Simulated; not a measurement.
# Ni, PBE: a self-consistent calculation at fixed positions

Program: an electronic-structure code (development build), plane waves with its own PAW datasets. The system is an isolated atom, molecule or cluster in a periodic box.

## Input

Lengths are in Å, energies in eV and positions fractional. Keys for the starting density, mixing and convergence are left out.

```yaml
crystal:
  lattice:
    - [5.560246, 0.0, 0.0]
    - [0.0, 6.92983, 0.0]
    - [0.0, 0.0, 9.63978]
  atoms:
    - { symbol: Ni, position: [0.762865, 0.87307, 0.911463] }
kpoints:
  mp_grid: { grid: [1, 1, 1], shift: [0.0, 0.0, 0.0] }
magnetization:
  spin_polarized: false
scf:
  occupations: { method: fermi_dirac }
  lower_state_search: "off"
hamiltonian:
  pseudopotentials: { kind: paw }
  xc: pbe
basis:
  ecutwfc: 420
```

## Result

- Free energy: -5834.8841 eV per cell, -5834.8841 eV per atom (its zero depends on the PAW datasets)
- Energy extrapolated to zero smearing: -5834.6467 eV per cell
- Valence electrons: 18
- k-points at the start of the run: 1
- Spin: not polarised

Electrons near each atom are the smooth valence density's integral over a sphere (radii in Å: Ni 1.38). The spheres may overlap, only waves up to 11 Å⁻¹ are summed, and the values aren't ionic charges.

| Atom | Electrons |
|---|---|
| Ni 1 | 16.78 |

Long-wave Fourier components of the smooth valence density, as its integral over the cell times exp(-iG·r), in electrons:

| h k l | d, Å | Re | Im |
|---|---|---|---|
| 0 0 1 | 9.640 | 14.8 | 9.18 |
| 0 1 0 | 6.930 | 11.8 | 12.1 |
| 0 1 1 | 5.627 | 3.52 | 16.0 |
| 0 1 -1 | 5.627 | 15.9 | 3.91 |
| 1 0 0 | 5.560 | 1.31 | 16.2 |
| 0 0 2 | 4.820 | 7.03 | 14.2 |
| 1 0 1 | 4.816 | -7.24 | 14.1 |
| 1 0 -1 | 4.816 | 9.41 | 12.7 |
| 1 1 0 | 4.337 | -10.1 | 11.6 |
| 1 -1 0 | 4.337 | 11.9 | 9.84 |
| 0 1 2 | 3.957 | -5.02 | 14.2 |
| 0 1 -2 | 3.957 | 14.3 | -4.68 |
| 1 1 1 | 3.955 | -14.4 | 4.41 |
| 1 1 -1 | 3.955 | -2.40 | 14.9 |

This state isn't known to be the ground state.
